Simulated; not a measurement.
# Cs2H6B6, r2SCAN: a self-consistent calculation at fixed positions

Program: an electronic-structure code (development build), plane waves with its own PAW datasets. The cell is a slab in vacuum. It was generated, and needn't be a real material.

## Input

Lengths are in Å, energies in eV and positions fractional. Keys for the starting density, mixing and convergence are left out.

```yaml
crystal:
  lattice:
    - [6.847719, 0.0, 0.0]
    - [3.291069, 5.920265, 0.0]
    - [0.0, 0.0, 17.831745]
  atoms:
    - { symbol: Cs, position: [0.472852, 0.503862, 0.238982] }
    - { symbol: Cs, position: [0.855832, 0.812142, 0.079947] }
    - { symbol: H, position: [0.464144, 0.00616, 0.237369] }
    - { symbol: H, position: [0.31861, 0.354497, 0.080406] }
    - { symbol: H, position: [0.83681, 0.331349, 0.082241] }
    - { symbol: H, position: [0.987435, 0.010436, 0.236669] }
    - { symbol: H, position: [0.982809, 0.515246, 0.237152] }
    - { symbol: H, position: [0.333429, 0.832505, 0.081327] }
    - { symbol: B, position: [0.328436, 0.074673, 0.197032] }
    - { symbol: B, position: [0.239151, 0.263442, 0.114805] }
    - { symbol: B, position: [0.968967, 0.272606, 0.114997] }
    - { symbol: B, position: [0.070553, 0.092956, 0.199179] }
    - { symbol: B, position: [0.062068, 0.343571, 0.195706] }
    - { symbol: B, position: [0.240346, 0.008744, 0.111136] }
kpoints:
  mp_grid: { grid: [3, 3, 1], shift: [0.5, 0.0, 0.0] }
magnetization:
  spin_polarized: false
scf:
  occupations: { method: fermi_dirac }
  lower_state_search: "off"
hamiltonian:
  pseudopotentials: { kind: paw }
  xc: r2scan
basis:
  ecutwfc: 500
```

## Result

- Free energy: -12409.7983 eV per cell, -886.4142 eV per atom (its zero depends on the PAW datasets)
- Energy extrapolated to zero smearing: -12409.7983 eV per cell
- Valence electrons: 42
- k-points at the start of the run: 5
- Spin: not polarised

Electrons near each atom are the smooth valence density's integral over a sphere (radii in Å: Cs 1.40, H 0.66, B 1.15). The spheres may overlap, only waves up to 11 Å⁻¹ are summed, and the values aren't ionic charges.

| Atom | Electrons |
|---|---|
| Cs 1 | 6.67 |
| Cs 2 | 6.68 |
| H 3 | 0.88 |
| H 4 | 0.81 |
| H 5 | 0.98 |
| H 6 | 0.80 |
| H 7 | 0.75 |
| H 8 | 0.81 |
| B 9 | 3.54 |
| B 10 | 3.44 |
| B 11 | 3.61 |
| B 12 | 3.52 |
| B 13 | 3.47 |
| B 14 | 3.40 |

Long-wave Fourier components of the smooth valence density, as its integral over the cell times exp(-iG·r), in electrons:

| h k l | d, Å | Re | Im |
|---|---|---|---|
| 0 0 1 | 17.832 | 20.6 | -31.5 |
| 0 0 2 | 8.916 | -10.3 | -24.1 |
| 1 0 0 | 5.985 | 4.50 | -5.81 |
| 0 0 3 | 5.944 | -11.9 | -2.42 |
| 0 1 0 | 5.920 | 1.34 | -4.48 |
| 1 1 0 | 5.870 | -2.49 | -4.48 |
| 1 0 1 | 5.674 | -0.15 | -2.80 |
| 1 0 -1 | 5.674 | 11.8 | 0.23 |
| 0 1 1 | 5.619 | -1.44 | -0.41 |
| 0 1 -1 | 5.619 | 8.63 | -1.30 |
| 1 1 1 | 5.576 | -9.40 | -1.00 |
| 1 1 -1 | 5.576 | 0.30 | -1.36 |
| 1 0 2 | 4.969 | 0.72 | -1.12 |
| 1 0 -2 | 4.969 | 7.73 | 11.9 |

This state isn't known to be the ground state.
